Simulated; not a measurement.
# KBr2F7, PBE: a self-consistent calculation at fixed positions

Program: an electronic-structure code (development build), plane waves with its own PAW datasets. The cell is a known structure type with other elements put in, then strained and with its atoms displaced. It was generated, and needn't be a real material.

## Input

Lengths are in Å, energies in eV and positions fractional. Keys for the starting density, mixing and convergence are left out.

```yaml
crystal:
  lattice:
    - [6.631321, -0.034152, -0.103235]
    - [-0.022062, 4.201502, -0.04044]
    - [-2.950923, -0.040767, 5.772891]
  atoms:
    - { symbol: K, position: [0.499395, 0.514323, 0.004782] }
    - { symbol: Br, position: [0.188074, 0.007985, 0.30975] }
    - { symbol: Br, position: [0.802616, 0.0099, 0.687593] }
    - { symbol: F, position: [0.553311, 0.005488, 0.338438] }
    - { symbol: F, position: [0.464009, 0.990387, 0.672836] }
    - { symbol: F, position: [0.170731, 0.00844, 0.95929] }
    - { symbol: F, position: [0.831566, 0.00051, 0.047215] }
    - { symbol: F, position: [0.217532, 0.484414, 0.301289] }
    - { symbol: F, position: [0.791475, 0.499909, 0.708264] }
    - { symbol: F, position: [0.998966, 0.907154, 0.498892] }
kpoints:
  mp_grid: { grid: [3, 4, 3], shift: [0.5, 0.0, 0.5] }
magnetization:
  spin_polarized: false
scf:
  occupations: { method: fermi_dirac }
  lower_state_search: "off"
hamiltonian:
  pseudopotentials: { kind: paw }
  xc: pbe
basis:
  ecutwfc: 420
```

## Result

- Free energy: -12752.2285 eV per cell, -1275.2228 eV per atom (its zero depends on the PAW datasets)
- Energy extrapolated to zero smearing: -12752.1312 eV per cell
- Valence electrons: 72
- k-points at the start of the run: 19
- Spin: not polarised

Electrons near each atom are the smooth valence density's integral over a sphere (radii in Å: K 1.40, Br 1.40, F 0.96). The spheres may overlap, only waves up to 11 Å⁻¹ are summed, and the values aren't ionic charges.

| Atom | Electrons |
|---|---|
| K 1 | 7.78 |
| Br 2 | 5.87 |
| Br 3 | 5.87 |
| F 4 | 6.60 |
| F 5 | 6.60 |
| F 6 | 6.60 |
| F 7 | 6.60 |
| F 8 | 6.60 |
| F 9 | 6.60 |
| F 10 | 6.58 |

Long-wave Fourier components of the smooth valence density, as its integral over the cell times exp(-iG·r), in electrons:

| h k l | d, Å | Re | Im |
|---|---|---|---|
| 1 0 0 | 5.857 | -0.32 | 0.66 |
| 0 0 1 | 5.725 | -0.78 | -0.21 |
| 1 0 -1 | 5.618 | 11.0 | -0.07 |
| 0 1 0 | 4.201 | 19.3 | 2.77 |
| 1 -1 0 | 3.443 | 5.19 | -1.43 |
| 0 1 -1 | 3.419 | -3.23 | -2.67 |
| 1 1 0 | 3.384 | 3.82 | 2.82 |
| 1 0 1 | 3.378 | -12.6 | -0.45 |
| 1 1 -1 | 3.367 | 0.09 | -4.12 |
| 1 -1 -1 | 3.362 | 1.14 | 4.70 |
| 0 1 1 | 3.356 | -4.82 | -2.78 |
| 2 0 -1 | 3.312 | 4.83 | 0.10 |
| 1 0 -2 | 3.241 | -5.47 | -0.60 |
| 2 0 0 | 2.929 | 0.44 | -0.46 |

This state isn't known to be the ground state.
